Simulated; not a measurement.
# Se6Cl2Ag2Pb4, PBE: a self-consistent calculation at fixed positions

Program: an electronic-structure code (development build), plane waves with its own PAW datasets. The cell is a known structure type with other elements put in, at an estimated volume. It was generated, and needn't be a real material.

## Input

Lengths are in Å, energies in eV and positions fractional. Keys for the starting density, mixing and convergence are left out.

```yaml
crystal:
  lattice:
    - [7.965628, 0.0, 0.0]
    - [0.0, 4.102491, 0.0]
    - [-2.723056, 0.0, 10.785135]
  atoms:
    - { symbol: Se, position: [0.04734, 0.25, 0.1522] }
    - { symbol: Se, position: [0.95266, 0.75, 0.8478] }
    - { symbol: Se, position: [0.20156, 0.25, 0.66381] }
    - { symbol: Se, position: [0.79844, 0.75, 0.33619] }
    - { symbol: Cl, position: [0.5955, 0.25, 0.8998] }
    - { symbol: Cl, position: [0.4045, 0.75, 0.1002] }
    - { symbol: Ag, position: [0.04709, 0.25, 0.41366] }
    - { symbol: Ag, position: [0.95291, 0.75, 0.58634] }
    - { symbol: Se, position: [0.69322, 0.25, 0.587] }
    - { symbol: Se, position: [0.30678, 0.75, 0.413] }
    - { symbol: Pb, position: [0.53023, 0.25, 0.3434] }
    - { symbol: Pb, position: [0.46977, 0.75, 0.6566] }
    - { symbol: Pb, position: [0.18924, 0.25, 0.93262] }
    - { symbol: Pb, position: [0.81076, 0.75, 0.06738] }
kpoints:
  mp_grid: { grid: [3, 5, 2], shift: [0.5, 0.0, 0.5] }
magnetization:
  spin_polarized: false
scf:
  occupations: { method: fermi_dirac }
  lower_state_search: "off"
hamiltonian:
  pseudopotentials: { kind: paw }
  xc: pbe
basis:
  ecutwfc: 420
```

## Result

- Free energy: -97784.4099 eV per cell, -6984.6007 eV per atom (its zero depends on the PAW datasets)
- Energy extrapolated to zero smearing: -97784.2406 eV per cell
- Valence electrons: 204
- k-points at the start of the run: 9
- Spin: not polarised

Electrons near each atom are the smooth valence density's integral over a sphere (radii in Å: Se 1.40, Cl 1.28, Ag 1.40, Pb 1.40). The spheres may overlap, only waves up to 11 Å⁻¹ are summed, and the values aren't ionic charges.

| Atom | Electrons |
|---|---|
| Se 1 | 14.93 |
| Se 2 | 14.93 |
| Se 3 | 14.91 |
| Se 4 | 14.91 |
| Cl 5 | 6.16 |
| Cl 6 | 6.16 |
| Ag 7 | 17.91 |
| Ag 8 | 17.91 |
| Se 9 | 14.95 |
| Se 10 | 14.95 |
| Pb 11 | 11.92 |
| Pb 12 | 11.92 |
| Pb 13 | 11.87 |
| Pb 14 | 11.87 |

Long-wave Fourier components of the smooth valence density, as its integral over the cell times exp(-iG·r), in electrons:

| h k l | d, Å | Re | Im |
|---|---|---|---|
| 0 0 1 | 10.785 | -35.6 | 0.00 |
| 1 0 0 | 7.723 | 35.3 | 0.00 |
| 1 0 -1 | 7.164 | -1.19 | 0.00 |
| 1 0 1 | 5.658 | 10.3 | 0.00 |
| 0 0 2 | 5.393 | 15.4 | 0.00 |
| 1 0 -2 | 5.038 | 2.33 | 0.00 |
| 1 0 2 | 3.987 | 11.8 | 0.00 |
| 2 0 -1 | 3.956 | -6.83 | 0.00 |
| 2 0 0 | 3.862 | 12.9 | 0.00 |
| 0 1 1 | 3.834 | -3.32 | 0.00 |
| 0 1 -1 | 3.834 | 3.32 | 0.00 |
| 1 1 0 | 3.623 | -23.7 | 0.00 |
| 1 -1 0 | 3.623 | 23.7 | 0.00 |
| 1 0 -3 | 3.615 | -6.87 | 0.00 |

This state isn't known to be the ground state.
